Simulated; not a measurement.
# INa4P2, a composed functional: a self-consistent calculation at fixed positions

Program: an electronic-structure code (development build), plane waves with its own PAW datasets. The cell is a crystal's, with a point defect. It was generated, and needn't be a real material.

## Input

Lengths are in Å, energies in eV and positions fractional. Keys for the starting density, mixing and convergence are left out.

```yaml
crystal:
  lattice:
    - [2.988586, 5.154067, 0.051912]
    - [-2.965946, 5.140995, 0.039681]
    - [-2.954128, 1.793031, 9.278109]
  atoms:
    - { symbol: I, position: [0.983324, 0.046891, 0.001972] }
    - { symbol: Na, position: [0.375175, 0.237076, 0.156548] }
    - { symbol: Na, position: [0.573009, 0.809592, 0.808357] }
    - { symbol: P, position: [0.034299, 0.85138, 0.24401] }
    - { symbol: P, position: [0.907513, 0.176969, 0.74393] }
    - { symbol: Na, position: [0.18919, 0.624934, 0.632213] }
    - { symbol: Na, position: [0.812414, 0.421818, 0.377076] }
kpoints:
  mp_grid: { grid: [2, 2, 1], shift: [0, 0, 0] }
magnetization:
  spin_polarized: false
scf:
  occupations: { method: fermi_dirac }
hamiltonian:
  pseudopotentials: { kind: paw }
  xc:
    exchange: pbe
    correlation: pbe
    exx: { coeff: 0.293, omega: 0.166 }
total_charge: -2
basis:
  ecutwfc: 420
```

## Result

The hybrid ran on the mesh above. Its free energy and density were then corrected to a 4×4×2 mesh, by adding the change that a PBE run showed between the two meshes.

- Free energy: -14970.3204 eV per cell, -2138.6172 eV per atom (its zero depends on the PAW datasets)
- Valence electrons: 65
- k-points at the start of the run: 4
- Spin: not polarised

Electrons near each atom are the smooth valence density's integral over a sphere (radii in Å: I 1.40, Na 1.40, P 1.39). The spheres may overlap, only waves up to 11 Å⁻¹ are summed, and the values aren't ionic charges.

| Atom | Electrons |
|---|---|
| I 1 | 15.43 |
| Na 2 | 8.16 |
| Na 3 | 8.17 |
| P 4 | 4.58 |
| P 5 | 4.42 |
| Na 6 | 8.16 |
| Na 7 | 8.17 |

Long-wave Fourier components of the smooth valence density, as its integral over the cell times exp(-iG·r), in electrons:

| h k l | d, Å | Re | Im |
|---|---|---|---|
| 0 0 1 | 9.268 | 11.8 | 1.02 |
| 1 0 0 | 5.089 | 14.0 | 0.64 |
| 0 1 1 | 5.064 | 9.81 | -4.43 |
| 1 1 0 | 5.045 | 11.8 | -2.83 |
| 1 1 1 | 4.855 | 8.03 | 0.74 |
| 1 0 -1 | 4.821 | 4.09 | 1.73 |
| 0 1 0 | 4.816 | 7.98 | -2.99 |
| 0 0 2 | 4.634 | -2.76 | -2.72 |
| 1 0 1 | 4.170 | 3.44 | -3.14 |
| 0 1 2 | 4.146 | 4.05 | -6.82 |
| 1 1 -1 | 4.101 | 2.65 | -2.06 |
| 1 1 2 | 3.811 | 34.3 | -3.00 |
| 0 1 -1 | 3.766 | 34.2 | -7.93 |
| 1 0 -2 | 3.760 | 33.3 | 0.93 |

This state isn't known to be the ground state.
